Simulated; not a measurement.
# Pt6B2Nd2, PBE +U: a self-consistent calculation at fixed positions

Program: an electronic-structure code (development build), plane waves with its own PAW datasets. The cell matches entry 1511262 of the Crystallography Open Database, at 0.995 times its volume per atom.

## Input

Lengths are in Å, energies in eV and positions fractional. Keys for the starting density, mixing and convergence are left out.

```yaml
crystal:
  lattice:
    - [3.98206974, 3.98206974, 0.0]
    - [3.98206974, -3.98206974, 0.0]
    - [0.0, 0.0, 5.03873077]
  atoms:
    - { symbol: Pt, position: [0.0, 0.5, 0.1059] }
    - { symbol: Pt, position: [0.5, 0.0, 0.1059] }
    - { symbol: B, position: [0.0, 0.5, 0.662] }
    - { symbol: B, position: [0.5, 0.0, 0.662] }
    - { symbol: Pt, position: [0.25, 0.75, 0.5] }
    - { symbol: Pt, position: [0.75, 0.25, 0.5] }
    - { symbol: Pt, position: [0.25, 0.25, 0.5] }
    - { symbol: Pt, position: [0.75, 0.75, 0.5] }
    - { symbol: Nd, position: [0.0, 0.0, 0.0], spin: 3.0 }
    - { symbol: Nd, position: [0.5, 0.5, 0.0], spin: 3.0 }
kpoints:
  mp_grid: { grid: [3, 3, 4], shift: [0.5, 0.5, 0.0] }
magnetization:
  spin_polarized: true
scf:
  occupations: { method: fermi_dirac }
hamiltonian:
  pseudopotentials: { kind: paw }
  xc: pbe
  hubbard:
    projectors: all-electron-ortho-atomic
    sites: [{ species: Nd, l: f, u: 3.95, j: 0.6 }]
basis:
  ecutwfc: 420
```

## Result

- Free energy: -90120.7033 eV per cell, -9012.0703 eV per atom (its zero depends on the PAW datasets)
- Energy extrapolated to zero smearing: -90120.6755 eV per cell
- Valence electrons: 142
- k-points at the start of the run: 19 (the crystal's symmetry wasn't imposed)
- Spin: collinear
- Total spin moment of the cell: about 6.1 μB

Electrons near each atom are the smooth valence density's integral over a sphere (radii in Å: Pt 1.40, B 1.15, Nd 1.40). The spheres may overlap, only waves up to 11 Å⁻¹ are summed, and the values aren't ionic charges. The spin moments are the program's own, from other spheres that don't overlap.

| Atom | Electrons | Spin moment, μB |
|---|---|---|
| Pt 1 | 17.23 | -0.02 |
| Pt 2 | 17.23 | -0.02 |
| B 3 | 3.15 | -0.01 |
| B 4 | 3.15 | -0.01 |
| Pt 5 | 17.22 | -0.01 |
| Pt 6 | 17.22 | -0.01 |
| Pt 7 | 17.22 | -0.01 |
| Pt 8 | 17.22 | -0.01 |
| Nd 9 | 11.59 | 2.98 |
| Nd 10 | 11.59 | 2.98 |

Long-wave Fourier components of the smooth valence density, as its integral over the cell times exp(-iG·r), in electrons:

| h k l | d, Å | Re | Im |
|---|---|---|---|
| 0 0 1 | 5.039 | -17.8 | -14.5 |
| 1 -1 0 | 3.982 | -13.0 | 0.00 |
| 1 1 0 | 3.982 | -13.0 | 0.00 |
| 1 1 1 | 3.124 | -2.75 | 11.3 |
| 1 1 -1 | 3.124 | -2.75 | -11.3 |
| 1 -1 1 | 3.124 | -2.75 | 11.3 |
| 1 -1 -1 | 3.124 | -2.75 | -11.3 |
| 0 2 0 | 2.816 | -5.97 | -0.01 |
| 2 0 0 | 2.816 | -5.97 | 0.01 |
| 0 0 2 | 2.519 | 49.5 | -19.3 |
| 0 2 1 | 2.458 | 57.2 | -9.18 |
| 0 2 -1 | 2.458 | 57.2 | 9.18 |
| 2 0 1 | 2.458 | 57.2 | -9.18 |
| 2 0 -1 | 2.458 | 57.2 | 9.18 |

This state isn't known to be the ground state. An open f shell has many self-consistent states, and a run often ends in a higher one.
